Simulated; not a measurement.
# Pd4As4S4, a composed functional: a self-consistent calculation at fixed positions

Program: an electronic-structure code (development build), plane waves with its own PAW datasets. The cell is strained, with displaced atoms. It was generated, and needn't be a real material.

## Input

Lengths are in Å, energies in eV and positions fractional. Keys for the starting density, mixing and convergence are left out.

```yaml
crystal:
  lattice:
    - [5.997927, 0.010801, 0.048057]
    - [0.010801, 6.074586, -0.038814]
    - [0.048057, -0.038814, 6.006508]
  atoms:
    - { symbol: Pd, position: [0.006366, 0.005978, 0.991837] }
    - { symbol: Pd, position: [0.495221, 0.010856, 0.520137] }
    - { symbol: Pd, position: [0.506312, 0.509126, 0.991592] }
    - { symbol: Pd, position: [0.993346, 0.496635, 0.503468] }
    - { symbol: As, position: [0.612945, 0.599987, 0.628896] }
    - { symbol: As, position: [0.890441, 0.392645, 0.117457] }
    - { symbol: As, position: [0.115645, 0.885957, 0.38822] }
    - { symbol: As, position: [0.393501, 0.098865, 0.894796] }
    - { symbol: S, position: [0.375717, 0.381752, 0.394501] }
    - { symbol: S, position: [0.100878, 0.624462, 0.903432] }
    - { symbol: S, position: [0.887367, 0.110723, 0.623669] }
    - { symbol: S, position: [0.60759, 0.891442, 0.112801] }
kpoints:
  mp_grid: { grid: [3, 3, 3], shift: [0.0, 0.0, 0.5] }
magnetization:
  spin_polarized: false
scf:
  occupations: { method: fermi_dirac }
  lower_state_search: "off"
hamiltonian:
  pseudopotentials: { kind: paw }
  xc: { exchange: pbe, correlation: lda }
basis:
  ecutwfc: 420
```

## Result

- Free energy: -51348.7397 eV per cell, -4279.0616 eV per atom (its zero depends on the PAW datasets)
- Energy extrapolated to zero smearing: -51348.6538 eV per cell
- Valence electrons: 156
- k-points at the start of the run: 14
- Spin: not polarised

Electrons near each atom are the smooth valence density's integral over a sphere (radii in Å: Pd 1.40, As 1.40, S 1.32). The spheres may overlap, only waves up to 11 Å⁻¹ are summed, and the values aren't ionic charges.

| Atom | Electrons |
|---|---|
| Pd 1 | 17.49 |
| Pd 2 | 17.44 |
| Pd 3 | 17.44 |
| Pd 4 | 17.45 |
| As 5 | 14.13 |
| As 6 | 14.12 |
| As 7 | 14.01 |
| As 8 | 14.23 |
| S 9 | 5.37 |
| S 10 | 5.43 |
| S 11 | 5.41 |
| S 12 | 5.43 |

Long-wave Fourier components of the smooth valence density, as its integral over the cell times exp(-iG·r), in electrons:

| h k l | d, Å | Re | Im |
|---|---|---|---|
| 0 1 0 | 6.074 | 0.14 | -0.53 |
| 0 0 1 | 6.006 | 1.48 | 4.31 |
| 1 0 0 | 5.997 | 0.04 | 0.11 |
| 0 1 -1 | 4.298 | 1.36 | -13.5 |
| 1 0 1 | 4.278 | -2.53 | -17.6 |
| 1 1 0 | 4.276 | -0.21 | -19.1 |
| 1 -1 0 | 4.260 | -1.88 | -18.7 |
| 0 1 1 | 4.243 | 0.37 | -11.0 |
| 1 0 -1 | 4.210 | 0.72 | 18.8 |
| 1 -1 1 | 3.509 | 26.8 | 10.8 |
| 1 1 1 | 3.487 | 26.8 | -9.79 |
| 1 1 -1 | 3.479 | 24.8 | 4.19 |
| 1 -1 -1 | 3.441 | 25.9 | -7.07 |
| 0 2 0 | 3.037 | 58.1 | -2.68 |

This state isn't known to be the ground state.
